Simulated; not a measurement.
# Tl4Zr2S6, PBE: a self-consistent calculation at fixed positions

Program: an electronic-structure code (development build), plane waves with its own PAW datasets. The cell is a slab in vacuum. It was generated, and needn't be a real material.

## Input

Lengths are in Å, energies in eV and positions fractional. Keys for the starting density, mixing and convergence are left out.

```yaml
crystal:
  lattice:
    - [10.240542, 0.0, 0.0]
    - [-0.088231, -3.629223, 0.0]
    - [0.0, 0.0, 20.372298]
  atoms:
    - { symbol: Tl, position: [0.592298, 0.201177, 0.273037] }
    - { symbol: Tl, position: [0.293492, 0.673484, 0.229232] }
    - { symbol: Tl, position: [0.969791, 0.220776, 0.148556] }
    - { symbol: Tl, position: [0.927414, 0.746475, 0.344888] }
    - { symbol: Zr, position: [0.322626, 0.183075, 0.034173] }
    - { symbol: Zr, position: [0.646602, 0.693767, 0.08652] }
    - { symbol: S, position: [0.146145, 0.250404, 0.297274] }
    - { symbol: S, position: [0.779498, 0.757644, 0.195104] }
    - { symbol: S, position: [0.766515, 0.243805, 0.023474] }
    - { symbol: S, position: [0.195278, 0.75797, 0.067311] }
    - { symbol: S, position: [0.487293, 0.208172, 0.129174] }
    - { symbol: S, position: [0.425079, 0.761436, 0.363165] }
kpoints:
  mp_grid: { grid: [2, 5, 1], shift: [0.0, 0.0, 0.0] }
magnetization:
  spin_polarized: false
scf:
  occupations: { method: fermi_dirac }
  lower_state_search: "off"
hamiltonian:
  pseudopotentials: { kind: paw }
  xc: pbe
basis:
  ecutwfc: 420
```

## Result

- Free energy: -59560.2658 eV per cell, -4963.3555 eV per atom (its zero depends on the PAW datasets)
- Energy extrapolated to zero smearing: -59560.0999 eV per cell
- Valence electrons: 112
- k-points at the start of the run: 6
- Spin: not polarised

Electrons near each atom are the smooth valence density's integral over a sphere (radii in Å: Tl 1.40, Zr 1.40, S 1.32). The spheres may overlap, only waves up to 11 Å⁻¹ are summed, and the values aren't ionic charges.

| Atom | Electrons |
|---|---|
| Tl 1 | 11.16 |
| Tl 2 | 11.25 |
| Tl 3 | 11.21 |
| Tl 4 | 11.13 |
| Zr 5 | 10.27 |
| Zr 6 | 9.97 |
| S 7 | 5.16 |
| S 8 | 5.27 |
| S 9 | 5.30 |
| S 10 | 5.61 |
| S 11 | 5.40 |
| S 12 | 4.91 |

Long-wave Fourier components of the smooth valence density, as the integral over the cell of the density times exp(-iG·r), in electrons:

| h k l | d, Å | Re | Im |
|---|---|---|---|
| 0 0 1 | 20.372 | 33.4 | -78.0 |
| 1 0 0 | 10.238 | -5.94 | -0.14 |
| 0 0 2 | 10.186 | -17.2 | -20.7 |
| 1 0 1 | 9.148 | -6.26 | 1.19 |
| 1 0 -1 | 9.148 | -7.92 | -2.73 |
| 1 0 2 | 7.221 | -1.20 | 3.75 |
| 1 0 -2 | 7.221 | -4.30 | -5.21 |
| 0 0 3 | 6.791 | 14.5 | -9.19 |
| 1 0 3 | 5.659 | 0.75 | -5.73 |
| 1 0 -3 | 5.659 | -7.96 | -1.93 |
| 2 0 0 | 5.119 | -3.26 | 5.86 |
| 0 0 4 | 5.093 | -0.80 | -23.7 |
| 2 0 1 | 4.964 | -11.9 | -5.91 |
| 2 0 -1 | 4.964 | -16.4 | 1.27 |

This state isn't known to be the ground state.
